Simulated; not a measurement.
# MnKF3, r2SCANh: a self-consistent calculation at fixed positions

Program: an electronic-structure code (development build), plane waves with its own PAW datasets. The cell is a known structure type with other elements put in, at an estimated volume. It was generated, and needn't be a real material.

## Input

Lengths are in Å, energies in eV and positions fractional. Keys for the starting density, mixing and convergence are left out.

```yaml
crystal:
  lattice:
    - [4.176632, 0.0, 0.0]
    - [0.0, 4.176632, 0.0]
    - [0.0, 0.0, 4.176632]
  atoms:
    - { symbol: Mn, position: [0.0, 0.0, 0.0], spin: 4.5 }
    - { symbol: K, position: [0.5, 0.5, 0.5] }
    - { symbol: F, position: [0.5, 0.0, 0.0] }
    - { symbol: F, position: [0.0, 0.5, 0.0] }
    - { symbol: F, position: [0.0, 0.0, 0.5] }
kpoints:
  mp_grid: { grid: [3, 3, 3], shift: [0, 0, 0] }
magnetization:
  spin_polarized: true
scf:
  occupations: { method: fermi_dirac }
hamiltonian:
  pseudopotentials: { kind: paw }
  xc: r2scanh
basis:
  ecutwfc: 500
```

## Result

The hybrid ran on the mesh above. Its free energy and density were then corrected to a 4×4×4 mesh, by adding the change that an r2SCAN run showed between the two meshes.

- Free energy: -7881.1771 eV per cell, -1576.2354 eV per atom (its zero depends on the PAW datasets)
- Valence electrons: 45
- k-points at the start of the run: 4
- Spin: collinear
- Total spin moment of the cell: about 5.0 μB

Electrons near each atom are the smooth valence density's integral over a sphere (radii in Å: Mn 1.40, K 1.40, F 0.96). The spheres may overlap, only waves up to 11 Å⁻¹ are summed, and the values aren't ionic charges. The spin moments are the program's own, from other spheres that don't overlap.

| Atom | Electrons | Spin moment, μB |
|---|---|---|
| Mn 1 | 14.23 | 4.25 |
| K 2 | 7.80 | 0.00 |
| F 3 | 6.77 | 0.07 |
| F 4 | 6.77 | 0.07 |
| F 5 | 6.77 | 0.07 |

Long-wave Fourier components of the smooth valence density, as its integral over the cell times exp(-iG·r), in electrons:

| h k l | d, Å | Re | Im |
|---|---|---|---|
| 0 0 1 | 4.177 | 11.9 | 0.00 |
| 0 1 0 | 4.177 | 11.9 | 0.00 |
| 1 0 0 | 4.177 | 11.9 | 0.00 |
| 0 1 1 | 2.953 | 9.70 | 0.00 |
| 0 1 -1 | 2.953 | 9.70 | 0.00 |
| 1 0 1 | 2.953 | 9.70 | 0.00 |
| 1 0 -1 | 2.953 | 9.70 | 0.00 |
| 1 1 0 | 2.953 | 9.70 | 0.00 |
| 1 -1 0 | 2.953 | 9.70 | 0.00 |
| 1 1 1 | 2.411 | -9.38 | 0.00 |
| 1 1 -1 | 2.411 | -9.38 | 0.00 |
| 1 -1 1 | 2.411 | -9.38 | 0.00 |
| 1 -1 -1 | 2.411 | -9.38 | 0.00 |
| 0 0 2 | 2.088 | 23.8 | 0.00 |

This state isn't known to be the ground state.
